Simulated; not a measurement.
# Ir2B2Sr, PBE: a self-consistent calculation at fixed positions

Program: an electronic-structure code (development build), plane waves with its own PAW datasets. The cell is a known structure type with other elements put in, then strained and with its atoms displaced. It was generated, and needn't be a real material.

## Input

Lengths are in Å, energies in eV and positions fractional. Keys for the starting density, mixing and convergence are left out.

```yaml
crystal:
  lattice:
    - [0.005916, 3.837603, -0.027186]
    - [3.771856, 0.005916, -0.001266]
    - [1.890721, 1.961164, -5.533707]
  atoms:
    - { symbol: Ir, position: [0.760325, 0.245559, 0.492756] }
    - { symbol: Ir, position: [0.244418, 0.727566, 0.502384] }
    - { symbol: B, position: [0.380039, 0.370278, 0.257521] }
    - { symbol: B, position: [0.614456, 0.62932, 0.753677] }
    - { symbol: Sr, position: [0.005066, 0.994729, 0.008326] }
kpoints:
  mp_grid: { grid: [5, 5, 3], shift: [0.5, 0.0, 0.0] }
magnetization:
  spin_polarized: false
scf:
  occupations: { method: fermi_dirac }
  lower_state_search: "off"
hamiltonian:
  pseudopotentials: { kind: paw }
  xc: pbe
basis:
  ecutwfc: 420
```

## Result

- Free energy: -27727.3196 eV per cell, -5545.4639 eV per atom (its zero depends on the PAW datasets)
- Energy extrapolated to zero smearing: -27727.2723 eV per cell
- Valence electrons: 50
- k-points at the start of the run: 38
- Spin: not polarised

Electrons near each atom are the smooth valence density's integral over a sphere (radii in Å: Ir 1.40, B 1.15, Sr 1.40). The spheres may overlap, only waves up to 11 Å⁻¹ are summed, and the values aren't ionic charges.

| Atom | Electrons |
|---|---|
| Ir 1 | 16.08 |
| Ir 2 | 16.09 |
| B 3 | 2.65 |
| B 4 | 2.55 |
| Sr 5 | 8.12 |

Long-wave Fourier components of the smooth valence density, as its integral over the cell times exp(-iG·r), in electrons:

| h k l | d, Å | Re | Im |
|---|---|---|---|
| 0 0 1 | 5.519 | -21.2 | -0.84 |
| 1 0 1 | 3.641 | 2.92 | -0.44 |
| 1 0 0 | 3.609 | 4.26 | -0.25 |
| 0 1 1 | 3.570 | 3.75 | 0.03 |
| 0 1 0 | 3.568 | 1.96 | 0.07 |
| 0 0 2 | 2.760 | 19.8 | 0.30 |
| 1 1 1 | 2.694 | -11.3 | -1.75 |
| 1 -1 0 | 2.686 | -11.3 | 1.54 |
| 1 0 2 | 2.675 | 5.35 | -0.62 |
| 1 0 -1 | 2.637 | 3.88 | 0.19 |
| 0 1 2 | 2.635 | 5.36 | -0.36 |
| 0 1 -1 | 2.633 | 6.85 | 0.49 |
| 1 1 2 | 2.431 | 18.7 | 1.20 |
| 1 -1 1 | 2.424 | 18.6 | -1.70 |

This state isn't known to be the ground state.
